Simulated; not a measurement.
# C4O4, a composed functional: a self-consistent calculation at fixed positions

Program: an electronic-structure code (development build), plane waves with its own PAW datasets. The cell is strained, with displaced atoms. It was generated, and needn't be a real material.

## Input

Lengths are in Å, energies in eV and positions fractional. Keys for the starting density, mixing and convergence are left out.

```yaml
crystal:
  lattice:
    - [5.51507963, 0.05957254, -0.00923567]
    - [0.05957254, 5.52757785, 0.05044337]
    - [-0.00923567, 0.05044337, 5.55713033]
  atoms:
    - { symbol: C, position: [0.96648302, 0.92930529, 0.96382599] }
    - { symbol: C, position: [0.52808723, 0.04994937, 0.46046495] }
    - { symbol: C, position: [0.44192834, 0.52339465, 0.08945963] }
    - { symbol: C, position: [0.03670053, 0.46613341, 0.5386723] }
    - { symbol: O, position: [0.06520671, 0.06059513, 0.07153177] }
    - { symbol: O, position: [0.42019163, 0.92963675, 0.57027089] }
    - { symbol: O, position: [0.56420325, 0.41828365, 0.92470314] }
    - { symbol: O, position: [0.96756, 0.58115154, 0.41835138] }
kpoints:
  mp_grid: { grid: [2, 2, 2], shift: [0, 0, 0] }
magnetization:
  spin_polarized: false
scf:
  occupations: { method: fermi_dirac }
hamiltonian:
  pseudopotentials: { kind: paw }
  xc: { preset: r2scan0, exx: 0.092 }
basis:
  ecutwfc: 500
```

## Result

The hybrid ran on the mesh above. Its free energy and density were then corrected to a 3×3×3 mesh, by adding the change that an r2SCAN run showed between the two meshes.

- Free energy: -3269.7342 eV per cell, -408.7168 eV per atom (its zero depends on the PAW datasets)
- Valence electrons: 40
- k-points at the start of the run: 8
- Spin: not polarised

Electrons near each atom are the smooth valence density's integral over a sphere (radii in Å: C 1.06, O 0.95). The spheres may overlap, only waves up to 11 Å⁻¹ are summed, and the values aren't ionic charges.

| Atom | Electrons |
|---|---|
| C 1 | 4.90 |
| C 2 | 5.01 |
| C 3 | 3.96 |
| C 4 | 5.64 |
| O 5 | 6.08 |
| O 6 | 6.11 |
| O 7 | 5.75 |
| O 8 | 6.34 |

Long-wave Fourier components of the smooth valence density, as its integral over the cell times exp(-iG·r), in electrons:

| h k l | d, Å | Re | Im |
|---|---|---|---|
| 0 0 1 | 5.556 | -0.37 | -1.15 |
| 0 1 0 | 5.526 | 0.08 | 0.39 |
| 1 0 0 | 5.514 | 0.74 | -2.17 |
| 0 1 1 | 3.954 | 0.75 | -4.17 |
| 1 1 0 | 3.946 | 0.34 | -1.78 |
| 1 0 -1 | 3.921 | 0.84 | 6.07 |
| 1 0 1 | 3.907 | -0.35 | -3.70 |
| 0 1 -1 | 3.883 | -0.18 | -5.52 |
| 1 -1 0 | 3.862 | -0.94 | -5.99 |
| 1 1 1 | 3.233 | 21.8 | 1.00 |
| 1 1 -1 | 3.202 | 19.8 | -0.28 |
| 1 -1 -1 | 3.194 | 21.0 | 0.44 |
| 1 -1 1 | 3.149 | 22.0 | -2.11 |
| 0 0 2 | 2.778 | 15.6 | -0.32 |

This state isn't known to be the ground state.
